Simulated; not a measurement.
# Mg2PtLi2Ge2, PBE: a self-consistent calculation at fixed positions

Program: an electronic-structure code (development build), plane waves with its own PAW datasets. The cell is a crystal's, with a point defect. It was generated, and needn't be a real material.

## Input

Lengths are in Å, energies in eV and positions fractional. Keys for the starting density, mixing and convergence are left out.

```yaml
crystal:
  lattice:
    - [-3.111201, 6.151319, 3.081179]
    - [3.108629, -0.014279, 3.107165]
    - [3.084903, 3.057788, 0.009446]
  atoms:
    - { symbol: Mg, position: [0.251926, 0.762441, 0.491448] }
    - { symbol: Mg, position: [0.728174, 0.251018, 0.525392] }
    - { symbol: Pt, position: [0.619919, 0.882758, 0.264053] }
    - { symbol: Li, position: [0.370232, 0.134213, 0.79328] }
    - { symbol: Li, position: [0.887587, 0.583968, 0.785947] }
    - { symbol: Ge, position: [0.988652, 0.002713, 0.004797] }
    - { symbol: Ge, position: [0.492772, 0.474604, 0.009013] }
kpoints:
  mp_grid: { grid: [3, 5, 5], shift: [0.0, 0.0, 0.5] }
magnetization:
  spin_polarized: false
scf:
  occupations: { method: fermi_dirac, width: 0.0115 }
  lower_state_search: "off"
hamiltonian:
  pseudopotentials: { kind: paw }
  xc: pbe
basis:
  ecutwfc: 420
```

## Result

- Free energy: -25372.0053 eV per cell, -3624.5722 eV per atom (its zero depends on the PAW datasets)
- Energy extrapolated to zero smearing: -25372.0045 eV per cell
- Valence electrons: 72
- k-points at the start of the run: 38
- Spin: not polarised

Electrons near each atom are the smooth valence density's integral over a sphere (radii in Å: Mg 1.40, Pt 1.40, Li 1.40, Ge 1.40). The spheres may overlap, only waves up to 11 Å⁻¹ are summed, and the values aren't ionic charges.

| Atom | Electrons |
|---|---|
| Mg 1 | 8.96 |
| Mg 2 | 9.19 |
| Pt 3 | 17.12 |
| Li 4 | 2.95 |
| Li 5 | 2.97 |
| Ge 6 | 12.88 |
| Ge 7 | 13.03 |

Long-wave Fourier components of the smooth valence density, as its integral over the cell times exp(-iG·r), in electrons:

| h k l | d, Å | Re | Im |
|---|---|---|---|
| 1 0 0 | 7.130 | -13.1 | 11.2 |
| 0 1 0 | 3.742 | 9.81 | 6.18 |
| 0 1 1 | 3.731 | 9.35 | -12.6 |
| 1 0 1 | 3.699 | 9.13 | 9.12 |
| 1 -1 0 | 3.585 | 4.44 | 6.73 |
| 2 0 0 | 3.565 | 7.13 | -7.91 |
| 1 1 1 | 3.563 | 6.44 | 10.8 |
| 0 0 1 | 3.549 | 5.97 | -8.63 |
| 1 -1 -1 | 3.097 | 18.9 | 0.50 |
| 1 1 0 | 3.096 | 18.7 | 2.77 |
| 2 0 1 | 3.070 | 19.0 | 3.89 |
| 2 -1 0 | 2.845 | -5.64 | -6.32 |
| 2 1 1 | 2.828 | -6.18 | -7.49 |
| 1 0 -1 | 2.828 | -3.85 | -8.10 |

This state isn't known to be the ground state.
